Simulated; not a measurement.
# HoK3O8V2, r2SCAN: a self-consistent calculation at fixed positions

Program: an electronic-structure code (development build), plane waves with its own PAW datasets. The cell is strained, with displaced atoms. It was generated, and needn't be a real material.

## Input

Lengths are in Å, energies in eV and positions fractional. Keys for the starting density, mixing and convergence are left out.

```yaml
crystal:
  lattice:
    - [5.79811065, -0.00101232, 0.00291339]
    - [-2.89993201, 5.02340209, -0.00479368]
    - [0.00377214, -0.00498899, 7.50850613]
  atoms:
    - { symbol: Ho, position: [0.00030639, 0.99891744, 0.49272866] }
    - { symbol: K, position: [0.67846338, 0.33946891, 0.7018021] }
    - { symbol: K, position: [0.32344233, 0.65775232, 0.28208642] }
    - { symbol: O, position: [0.68497078, 0.34777771, 0.04789322] }
    - { symbol: O, position: [0.35219005, 0.68918688, 0.96829423] }
    - { symbol: V, position: [0.66385589, 0.33373326, 0.26446546] }
    - { symbol: V, position: [0.32945357, 0.6656452, 0.74650586] }
    - { symbol: K, position: [0.99981682, 0.99158493, 0.00879114] }
    - { symbol: O, position: [0.16616655, 0.34055454, 0.66458843] }
    - { symbol: O, position: [0.67698371, 0.83048312, 0.66992149] }
    - { symbol: O, position: [0.19128767, 0.84622835, 0.68032734] }
    - { symbol: O, position: [0.34878655, 0.17782978, 0.3284546] }
    - { symbol: O, position: [0.81886011, 0.6567741, 0.32168179] }
    - { symbol: O, position: [0.81990095, 0.18119235, 0.32105447] }
kpoints:
  mp_grid: { grid: [4, 4, 3], shift: [0.0, 0.0, 0.5] }
magnetization:
  spin_polarized: false
scf:
  occupations: { method: fermi_dirac }
  lower_state_search: standard
hamiltonian:
  pseudopotentials: { kind: paw }
  xc: r2scan
basis:
  ecutwfc: 500
```

## Result

- Free energy: -26354.2506 eV per cell, -1882.4465 eV per atom (its zero depends on the PAW datasets)
- Energy extrapolated to zero smearing: -26354.0684 eV per cell
- Valence electrons: 122
- k-points at the start of the run: 26
- Spin: not polarised

Electrons near each atom are the smooth valence density's integral over a sphere (radii in Å: Ho 1.40, K 1.40, O 0.95, V 1.40). The spheres may overlap, only waves up to 11 Å⁻¹ are summed, and the values aren't ionic charges.

| Atom | Electrons |
|---|---|
| Ho 1 | 19.26 |
| K 2 | 7.87 |
| K 3 | 7.90 |
| O 4 | 5.76 |
| O 5 | 5.72 |
| V 6 | 15.96 |
| V 7 | 14.62 |
| K 8 | 7.80 |
| O 9 | 5.77 |
| O 10 | 5.73 |
| O 11 | 5.79 |
| O 12 | 5.86 |
| O 13 | 5.84 |
| O 14 | 5.89 |

Long-wave Fourier components of the smooth valence density, as the integral over the cell of the density times exp(-iG·r), in electrons:

| h k l | d, Å | Re | Im |
|---|---|---|---|
| 0 0 1 | 7.508 | -21.2 | -2.30 |
| 0 1 0 | 5.023 | 5.32 | 0.34 |
| 1 -1 0 | 5.022 | 5.29 | -1.07 |
| 1 0 0 | 5.021 | 5.84 | 1.07 |
| 1 -1 1 | 4.178 | -32.4 | -0.07 |
| 0 1 -1 | 4.177 | 3.31 | 1.91 |
| 1 0 1 | 4.174 | 2.83 | -0.56 |
| 1 0 -1 | 4.173 | -31.7 | -0.61 |
| 0 1 1 | 4.172 | -31.7 | 3.33 |
| 1 -1 -1 | 4.172 | 1.82 | 1.59 |
| 0 0 2 | 3.754 | -16.4 | -0.43 |
| 1 -1 2 | 3.009 | 26.6 | 0.95 |
| 0 1 -2 | 3.009 | 25.0 | -0.38 |
| 1 0 2 | 3.007 | 24.3 | -0.30 |

This state isn't known to be the ground state. Spin polarisation was switched off, and a magnetic state may lie much lower.
